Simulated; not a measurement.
# Ge2Al2I2Ga6Lu2, a composed functional: a self-consistent calculation at fixed positions

Program: an electronic-structure code (development build), plane waves with its own PAW datasets. The cell is a stack of two films. It was generated, and needn't be a real material.

## Input

Lengths are in Å, energies in eV and positions fractional. Keys for the starting density, mixing and convergence are left out.

```yaml
crystal:
  lattice:
    - [4.086064, 0.230601, 0.078351]
    - [-0.230601, -4.201861, -0.058935]
    - [0.335246, 0.252171, 18.266479]
  atoms:
    - { symbol: Ge, position: [0.886097, 0.04801, 0.297779] }
    - { symbol: Ge, position: [0.403509, 0.565359, 0.1814] }
    - { symbol: Al, position: [0.400191, 0.101852, 0.233957] }
    - { symbol: Al, position: [0.925371, 0.566748, 0.234092] }
    - { symbol: I, position: [0.911415, 0.125649, 0.075897] }
    - { symbol: I, position: [0.395408, 0.599841, 0.399417] }
    - { symbol: Ga, position: [0.734998, 0.917298, 0.544117] }
    - { symbol: Ga, position: [0.696995, 0.927997, 0.801291] }
    - { symbol: Ga, position: [0.180222, 0.89585, 0.677908] }
    - { symbol: Ga, position: [0.197692, 0.919614, 0.933084] }
    - { symbol: Ga, position: [0.24402, 0.43427, 0.542284] }
    - { symbol: Ga, position: [0.260671, 0.400315, 0.807808] }
    - { symbol: Lu, position: [0.744827, 0.46245, 0.679385] }
    - { symbol: Lu, position: [0.707709, 0.385504, 0.924045] }
kpoints:
  mp_grid: { grid: [5, 4, 1], shift: [0.5, 0.5, 0.5] }
magnetization:
  spin_polarized: false
scf:
  occupations: { method: fermi_dirac }
  lower_state_search: "off"
hamiltonian:
  pseudopotentials: { kind: paw }
  xc: { exchange: pbe, correlation: lyp }
basis:
  ecutwfc: 420
```

## Result

- Free energy: -76822.7224 eV per cell, -5487.3373 eV per atom (its zero depends on the PAW datasets)
- Energy extrapolated to zero smearing: -76822.5968 eV per cell
- Valence electrons: 196
- k-points at the start of the run: 10
- Spin: not polarised

Electrons near each atom are the smooth valence density's integral over a sphere (radii in Å: Ge 1.40, Al 1.40, I 1.40, Ga 1.40, Lu 1.40). The spheres may overlap, only waves up to 11 Å⁻¹ are summed, and the values aren't ionic charges.

| Atom | Electrons |
|---|---|
| Ge 1 | 13.30 |
| Ge 2 | 13.53 |
| Al 3 | 2.63 |
| Al 4 | 2.68 |
| I 5 | 15.08 |
| I 6 | 15.08 |
| Ga 7 | 11.81 |
| Ga 8 | 12.03 |
| Ga 9 | 12.16 |
| Ga 10 | 12.05 |
| Ga 11 | 11.88 |
| Ga 12 | 12.04 |
| Lu 13 | 23.04 |
| Lu 14 | 22.93 |

Long-wave Fourier components of the smooth valence density, as its integral over the cell times exp(-iG·r), in electrons:

| h k l | d, Å | Re | Im |
|---|---|---|---|
| 0 0 1 | 18.252 | 4.94 | 32.4 |
| 0 0 2 | 9.126 | -9.25 | 1.95 |
| 0 0 3 | 6.084 | 7.10 | 17.0 |
| 0 0 4 | 4.563 | -10.7 | 17.8 |
| 0 1 0 | 4.181 | -17.6 | -7.56 |
| 0 1 -1 | 4.098 | 4.45 | -9.56 |
| 1 0 0 | 4.065 | -2.65 | 18.8 |
| 0 1 1 | 4.054 | 13.2 | -31.4 |
| 1 0 1 | 3.998 | -7.26 | 9.66 |
| 1 0 -1 | 3.939 | 21.1 | 10.5 |
| 0 1 -2 | 3.837 | 1.40 | -6.62 |
| 0 1 2 | 3.766 | 4.34 | -5.68 |
| 1 0 2 | 3.763 | 5.85 | -15.4 |
| 1 0 -2 | 3.666 | -2.37 | 9.69 |

This state isn't known to be the ground state.
